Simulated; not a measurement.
# CsHgCl2Br, PBE: a self-consistent calculation at fixed positions

Program: an electronic-structure code (development build), plane waves with its own PAW datasets. The cell is a crystal's, with a point defect. It was generated, and needn't be a real material.

## Input

Lengths are in Å, energies in eV and positions fractional. Keys for the starting density, mixing and convergence are left out.

```yaml
crystal:
  lattice:
    - [5.634475, 0.070871, 0.055038]
    - [0.070871, 5.698961, 0.045933]
    - [0.055038, 0.045933, 5.666934]
  atoms:
    - { symbol: Cs, position: [0.99495, 0.005413, 0.012948] }
    - { symbol: Hg, position: [0.497103, 0.508685, 0.5075] }
    - { symbol: Cl, position: [0.972025, 0.518765, 0.487941] }
    - { symbol: Br, position: [0.485272, 0.990374, 0.495446] }
    - { symbol: Cl, position: [0.493819, 0.482473, 0.011582] }
kpoints:
  mp_grid: { grid: [3, 3, 3], shift: [0.5, 0.5, 0.5] }
magnetization:
  spin_polarized: false
scf:
  occupations: { method: fermi_dirac }
  lower_state_search: "off"
hamiltonian:
  pseudopotentials: { kind: paw }
  xc: pbe
basis:
  ecutwfc: 420
```

## Result

- Free energy: -24431.8087 eV per cell, -4886.3617 eV per atom (its zero depends on the PAW datasets)
- Energy extrapolated to zero smearing: -24431.8051 eV per cell
- Valence electrons: 50
- k-points at the start of the run: 14
- Spin: not polarised

Electrons near each atom are the smooth valence density's integral over a sphere (radii in Å: Cs 1.40, Hg 1.40, Cl 1.28, Br 1.40). The spheres may overlap, only waves up to 11 Å⁻¹ are summed, and the values aren't ionic charges.

| Atom | Electrons |
|---|---|
| Cs 1 | 6.67 |
| Hg 2 | 18.32 |
| Cl 3 | 6.13 |
| Br 4 | 6.03 |
| Cl 5 | 6.13 |

Long-wave Fourier components of the smooth valence density, as its integral over the cell times exp(-iG·r), in electrons:

| h k l | d, Å | Re | Im |
|---|---|---|---|
| 0 1 0 | 5.697 | -17.0 | 1.11 |
| 0 0 1 | 5.666 | -16.3 | -0.74 |
| 1 0 0 | 5.632 | -16.4 | 0.18 |
| 1 1 0 | 4.056 | 15.4 | -0.80 |
| 0 1 1 | 4.049 | 15.3 | -2.86 |
| 1 0 1 | 4.033 | 14.4 | -1.20 |
| 0 1 -1 | 3.986 | 15.2 | -1.84 |
| 1 -1 0 | 3.957 | 15.4 | -0.48 |
| 1 0 -1 | 3.957 | 14.1 | 0.75 |
| 1 1 1 | 3.338 | 1.58 | 2.30 |
| 1 1 -1 | 3.260 | 1.23 | 1.35 |
| 1 -1 1 | 3.248 | 1.02 | 0.65 |
| 1 -1 -1 | 3.240 | 1.26 | -0.22 |
| 0 2 0 | 2.849 | 23.4 | -1.21 |

This state isn't known to be the ground state.
